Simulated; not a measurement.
# Se2Ta3, a composed functional: a self-consistent calculation at fixed positions

Program: an electronic-structure code (development build), plane waves with its own PAW datasets. The cell is a crystal's, with a point defect. It was generated, and needn't be a real material.

## Input

Lengths are in Å, energies in eV and positions fractional. Keys for the starting density, mixing and convergence are left out.

```yaml
crystal:
  lattice:
    - [-3.47967, 6.920032, 3.44427]
    - [3.481804, -0.028326, 3.503056]
    - [3.476397, 3.469839, -0.022919]
  atoms:
    - { symbol: Se, position: [0.005139, 0.992562, 0.002967] }
    - { symbol: Se, position: [0.500296, 0.522547, 0.982223] }
    - { symbol: Ta, position: [0.12129, 0.366285, 0.261959] }
    - { symbol: Ta, position: [0.381637, 0.126488, 0.747627] }
    - { symbol: Ta, position: [0.876572, 0.627198, 0.763025] }
kpoints:
  mp_grid: { grid: [3, 4, 5], shift: [0.0, 0.0, 0.5] }
magnetization:
  spin_polarized: false
scf:
  occupations: { method: fermi_dirac }
  lower_state_search: "off"
hamiltonian:
  pseudopotentials: { kind: paw }
  xc:
    exchange: { pbe: { weight: 1.0, kappa: 0.676, mu: 0.1995 } }
    correlation: lda
basis:
  ecutwfc: 420
```

## Result

- Free energy: -40938.6159 eV per cell, -8187.7232 eV per atom (its zero depends on the PAW datasets)
- Energy extrapolated to zero smearing: -40938.4742 eV per cell
- Valence electrons: 71
- k-points at the start of the run: 31
- Spin: not polarised

Electrons near each atom are the smooth valence density's integral over a sphere (radii in Å: Se 1.40, Ta 1.40). The spheres may overlap, only waves up to 11 Å⁻¹ are summed, and the values aren't ionic charges.

| Atom | Electrons |
|---|---|
| Se 1 | 14.92 |
| Se 2 | 14.90 |
| Ta 3 | 10.70 |
| Ta 4 | 10.70 |
| Ta 5 | 10.71 |

Long-wave Fourier components of the smooth valence density, as its integral over the cell times exp(-iG·r), in electrons:

| h k l | d, Å | Re | Im |
|---|---|---|---|
| 1 0 0 | 8.003 | 8.18 | -8.22 |
| 0 1 0 | 4.235 | -5.77 | -4.13 |
| 1 0 1 | 4.206 | -6.10 | -7.58 |
| 0 1 1 | 4.192 | -6.73 | 7.74 |
| 1 -1 0 | 4.046 | 25.3 | -7.75 |
| 0 0 1 | 4.038 | 25.2 | 9.69 |
| 1 1 1 | 4.003 | 24.0 | -8.86 |
| 2 0 0 | 4.001 | 26.5 | 7.56 |
| 1 1 0 | 3.499 | 0.88 | -1.59 |
| 1 -1 -1 | 3.479 | 1.06 | -1.04 |
| 2 0 1 | 3.472 | 1.05 | 1.80 |
| 1 0 -1 | 3.205 | 4.89 | 7.05 |
| 2 -1 0 | 3.200 | 5.09 | 2.27 |
| 2 1 1 | 3.176 | 4.29 | 4.70 |

This state isn't known to be the ground state.
